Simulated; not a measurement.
# Pt2H2Rb2, BLYP: a self-consistent calculation at fixed positions

Program: an electronic-structure code (development build), plane waves with its own PAW datasets. The cell is a known structure type with other elements put in, then strained and with its atoms displaced. It was generated, and needn't be a real material.

## Input

Lengths are in Å, energies in eV and positions fractional. Keys for the starting density, mixing and convergence are left out.

```yaml
crystal:
  lattice:
    - [4.068763, -0.024718, -0.014384]
    - [-0.024718, 4.175344, 0.003362]
    - [-0.027806, 0.006498, 7.756816]
  atoms:
    - { symbol: Pt, position: [0.028625, 0.502338, 0.19473] }
    - { symbol: Pt, position: [0.520886, 0.033627, 0.805442] }
    - { symbol: H, position: [0.980487, 0.992221, 0.972358] }
    - { symbol: H, position: [0.540469, 0.486806, 0.023556] }
    - { symbol: Rb, position: [0.012353, 0.492885, 0.705016] }
    - { symbol: Rb, position: [0.506752, 0.981406, 0.306155] }
kpoints:
  mp_grid: { grid: [5, 4, 3], shift: [0.0, 0.5, 0.0] }
magnetization:
  spin_polarized: false
scf:
  occupations: { method: fermi_dirac }
  lower_state_search: "off"
hamiltonian:
  pseudopotentials: { kind: paw }
  xc: blyp
basis:
  ecutwfc: 420
```

## Result

- Free energy: -31685.1927 eV per cell, -5280.8655 eV per atom (its zero depends on the PAW datasets)
- Energy extrapolated to zero smearing: -31685.1565 eV per cell
- Valence electrons: 56
- k-points at the start of the run: 30
- Spin: not polarised

Electrons near each atom are the smooth valence density's integral over a sphere (radii in Å: Pt 1.40, H 0.66, Rb 1.40). The spheres may overlap, only waves up to 11 Å⁻¹ are summed, and the values aren't ionic charges.

| Atom | Electrons |
|---|---|
| Pt 1 | 16.77 |
| Pt 2 | 16.78 |
| H 3 | 0.48 |
| H 4 | 0.47 |
| Rb 5 | 7.57 |
| Rb 6 | 7.56 |

Long-wave Fourier components of the smooth valence density, as its integral over the cell times exp(-iG·r), in electrons:

| h k l | d, Å | Re | Im |
|---|---|---|---|
| 0 0 1 | 7.757 | 8.42 | 0.18 |
| 0 1 0 | 4.175 | -0.34 | -2.30 |
| 1 0 0 | 4.069 | -0.09 | -0.52 |
| 0 0 2 | 3.878 | -27.8 | 0.68 |
| 0 1 1 | 3.679 | 3.06 | 13.2 |
| 0 1 -1 | 3.674 | -3.89 | -15.2 |
| 1 0 -1 | 3.614 | 3.43 | 13.8 |
| 1 0 1 | 3.592 | -2.80 | -13.5 |
| 1 -1 0 | 2.931 | -28.0 | 1.88 |
| 1 1 0 | 2.897 | -27.1 | 5.50 |
| 0 1 2 | 2.844 | 1.59 | 19.4 |
| 0 1 -2 | 2.839 | -0.53 | -16.7 |
| 1 0 -2 | 2.817 | 1.99 | 17.7 |
| 1 0 2 | 2.797 | -2.51 | -16.3 |

This state isn't known to be the ground state.
